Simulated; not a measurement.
# NiSnF6, a composed functional: a self-consistent calculation at fixed positions

Program: an electronic-structure code (development build), plane waves with its own PAW datasets. The cell is a slab in vacuum. It was generated, and needn't be a real material.

## Input

Lengths are in Å, energies in eV and positions fractional. Keys for the starting density, mixing and convergence are left out.

```yaml
crystal:
  lattice:
    - [5.356918, 0.0, 0.0]
    - [-0.007283, 5.039167, 0.0]
    - [0.0, 0.0, 13.533296]
  atoms:
    - { symbol: Ni, position: [0.675338, 0.688341, 0.087955] }
    - { symbol: Sn, position: [0.102912, 0.203065, 0.078078] }
    - { symbol: F, position: [0.651254, 0.84492, 0.232309] }
    - { symbol: F, position: [0.495209, 0.232344, 0.121202] }
    - { symbol: F, position: [0.314132, 0.865746, 0.034478] }
    - { symbol: F, position: [0.071003, 0.977719, 0.209837] }
    - { symbol: F, position: [0.85344, 0.113488, 0.043898] }
    - { symbol: F, position: [0.99978, 0.435253, 0.168846] }
kpoints:
  mp_grid: { grid: [4, 4, 1], shift: [0.0, 0.0, 0.0] }
magnetization:
  spin_polarized: false
scf:
  occupations: { method: fermi_dirac }
  lower_state_search: "off"
hamiltonian:
  pseudopotentials: { kind: paw }
  xc:
    exchange: { pbe: { weight: 1.0, kappa: 1.247, mu: 0.1662 } }
    correlation: lda
basis:
  ecutwfc: 420
```

## Result

- Free energy: -16758.6819 eV per cell, -2094.8352 eV per atom (its zero depends on the PAW datasets)
- Energy extrapolated to zero smearing: -16758.4802 eV per cell
- Valence electrons: 74
- k-points at the start of the run: 10
- Spin: not polarised

Electrons near each atom are the smooth valence density's integral over a sphere (radii in Å: Ni 1.38, Sn 1.40, F 0.96). The spheres may overlap, only waves up to 11 Å⁻¹ are summed, and the values aren't ionic charges.

| Atom | Electrons |
|---|---|
| Ni 1 | 16.75 |
| Sn 2 | 14.62 |
| F 3 | 6.48 |
| F 4 | 6.61 |
| F 5 | 6.68 |
| F 6 | 6.61 |
| F 7 | 7.22 |
| F 8 | 6.78 |

Long-wave Fourier components of the smooth valence density, as the integral over the cell of the density times exp(-iG·r), in electrons:

| h k l | d, Å | Re | Im |
|---|---|---|---|
| 0 0 1 | 13.533 | 50.9 | -43.7 |
| 0 0 2 | 6.767 | 10.0 | -48.3 |
| 1 0 0 | 5.357 | 4.94 | 9.00 |
| 0 1 0 | 5.039 | 11.3 | 2.32 |
| 1 0 1 | 4.981 | 8.94 | 1.15 |
| 1 0 -1 | 4.981 | -4.64 | 9.00 |
| 0 1 1 | 4.722 | 8.48 | -6.50 |
| 0 1 -1 | 4.722 | 3.97 | 4.80 |
| 0 0 3 | 4.511 | -7.89 | -28.1 |
| 1 0 2 | 4.200 | 4.15 | -3.26 |
| 1 0 -2 | 4.200 | -9.60 | 1.59 |
| 0 1 2 | 4.042 | -1.11 | -3.85 |
| 0 1 -2 | 4.042 | 3.28 | -1.89 |
| 1 -1 0 | 3.673 | 16.9 | 9.18 |

This state isn't known to be the ground state. Spin polarisation was switched off, and a magnetic state may lie much lower.
